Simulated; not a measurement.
# Th2Mg4, LDA: a self-consistent calculation at fixed positions

Program: an electronic-structure code (development build), plane waves with its own PAW datasets. The cell is strained, with displaced atoms. It was generated, and needn't be a real material.

## Input

Lengths are in Å, energies in eV and positions fractional. Keys for the starting density, mixing and convergence are left out.

```yaml
crystal:
  lattice:
    - [-0.05621, 4.113356, 4.43593]
    - [4.123617, -0.053237, 4.432957]
    - [4.22127, 4.208036, -0.15089]
  atoms:
    - { symbol: Th, position: [0.998979, 0.00315, 0.998107] }
    - { symbol: Th, position: [0.248512, 0.256068, 0.244435] }
    - { symbol: Mg, position: [0.638161, 0.617044, 0.622134] }
    - { symbol: Mg, position: [0.128287, 0.613956, 0.624333] }
    - { symbol: Mg, position: [0.622492, 0.626446, 0.130409] }
    - { symbol: Mg, position: [0.610651, 0.135604, 0.627434] }
kpoints:
  mp_grid: { grid: [4, 4, 4], shift: [0.0, 0.0, 0.0] }
magnetization:
  spin_polarized: false
scf:
  occupations: { method: fermi_dirac }
  lower_state_search: "off"
hamiltonian:
  pseudopotentials: { kind: paw }
  xc: lda
basis:
  ecutwfc: 420
```

## Result

- Free energy: -33350.7472 eV per cell, -5558.4579 eV per atom (its zero depends on the PAW datasets)
- Energy extrapolated to zero smearing: -33350.6556 eV per cell
- Valence electrons: 64
- k-points at the start of the run: 36
- Spin: not polarised

Electrons near each atom are the smooth valence density's integral over a sphere (radii in Å: Th 1.40, Mg 1.40). The spheres may overlap, only waves up to 11 Å⁻¹ are summed, and the values aren't ionic charges.

| Atom | Electrons |
|---|---|
| Th 1 | 8.49 |
| Th 2 | 8.49 |
| Mg 3 | 9.00 |
| Mg 4 | 9.00 |
| Mg 5 | 9.00 |
| Mg 6 | 9.00 |

Long-wave Fourier components of the smooth valence density, as its integral over the cell times exp(-iG·r), in electrons:

| h k l | d, Å | Re | Im |
|---|---|---|---|
| 0 0 1 | 5.084 | -4.37 | 4.24 |
| 1 0 0 | 4.939 | -4.65 | 4.23 |
| 0 1 0 | 4.935 | -5.87 | 3.26 |
| 1 1 1 | 4.860 | -4.30 | -4.85 |
| 1 1 0 | 4.506 | -0.83 | 0.10 |
| 0 1 1 | 4.199 | 2.19 | -0.02 |
| 1 0 1 | 4.185 | 0.37 | -0.13 |
| 1 0 -1 | 3.127 | 7.97 | -0.27 |
| 0 1 -1 | 3.119 | 7.98 | 0.47 |
| 1 2 1 | 3.019 | 7.42 | 0.57 |
| 2 1 1 | 3.016 | 7.45 | 1.16 |
| 1 1 2 | 2.978 | 7.25 | 0.95 |
| 1 -1 0 | 2.951 | 7.15 | -0.96 |
| 1 1 -1 | 2.736 | 13.3 | -11.9 |

This state isn't known to be the ground state.
